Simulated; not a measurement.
# Bi2O4HoBr, PBE: a self-consistent calculation at fixed positions

Program: an electronic-structure code (development build), plane waves with its own PAW datasets. The cell matches entry 1526523 of the Crystallography Open Database, at 0.978 times its volume per atom.

## Input

Lengths are in Å, energies in eV and positions fractional. Keys for the starting density, mixing and convergence are left out.

```yaml
crystal:
  lattice:
    - [3.839089, 0.0, 0.0]
    - [0.0, 3.839089, 0.0]
    - [0.0, 0.0, 9.079752]
  atoms:
    - { symbol: Bi, position: [0.5, 0.5, 0.7284] }
    - { symbol: Bi, position: [0.5, 0.5, 0.2716] }
    - { symbol: O, position: [0.5, 0.0, 0.847] }
    - { symbol: O, position: [0.0, 0.5, 0.847] }
    - { symbol: O, position: [0.5, 0.0, 0.153] }
    - { symbol: O, position: [0.0, 0.5, 0.153] }
    - { symbol: Ho, position: [0.0, 0.0, 0.0] }
    - { symbol: Br, position: [0.0, 0.0, 0.5] }
kpoints:
  mp_grid: { grid: [5, 5, 2], shift: [0.0, 0.0, 0.5] }
magnetization:
  spin_polarized: false
scf:
  occupations: { method: fermi_dirac }
  lower_state_search: "off"
hamiltonian:
  pseudopotentials: { kind: paw }
  xc: pbe
basis:
  ecutwfc: 420
```

## Result

- Free energy: -41167.4614 eV per cell, -5145.9327 eV per atom (its zero depends on the PAW datasets)
- Energy extrapolated to zero smearing: -41167.1303 eV per cell
- Valence electrons: 82
- k-points at the start of the run: 6
- Spin: not polarised

Electrons near each atom are the smooth valence density's integral over a sphere (radii in Å: Bi 1.40, O 0.95, Ho 1.40, Br 1.40). The spheres may overlap, only waves up to 11 Å⁻¹ are summed, and the values aren't ionic charges.

| Atom | Electrons |
|---|---|
| Bi 1 | 12.81 |
| Bi 2 | 12.81 |
| O 3 | 5.71 |
| O 4 | 5.71 |
| O 5 | 5.71 |
| O 6 | 5.71 |
| Ho 7 | 18.99 |
| Br 8 | 6.09 |

Long-wave Fourier components of the smooth valence density, as its integral over the cell times exp(-iG·r), in electrons:

| h k l | d, Å | Re | Im |
|---|---|---|---|
| 0 0 1 | 9.080 | 23.0 | 0.00 |
| 0 0 2 | 4.540 | -6.65 | 0.00 |
| 0 1 0 | 3.839 | 0.40 | 0.00 |
| 1 0 0 | 3.839 | 0.40 | 0.00 |
| 0 1 1 | 3.536 | 13.9 | 0.00 |
| 0 1 -1 | 3.536 | 13.9 | 0.00 |
| 1 0 1 | 3.536 | 13.9 | 0.00 |
| 1 0 -1 | 3.536 | 13.9 | 0.00 |
| 0 0 3 | 3.027 | -0.56 | 0.00 |
| 0 1 2 | 2.932 | 30.8 | 0.00 |
| 0 1 -2 | 2.932 | 30.8 | 0.00 |
| 1 0 2 | 2.932 | 30.8 | 0.00 |
| 1 0 -2 | 2.932 | 30.8 | 0.00 |
| 1 1 0 | 2.715 | 12.1 | 0.00 |

This state isn't known to be the ground state.
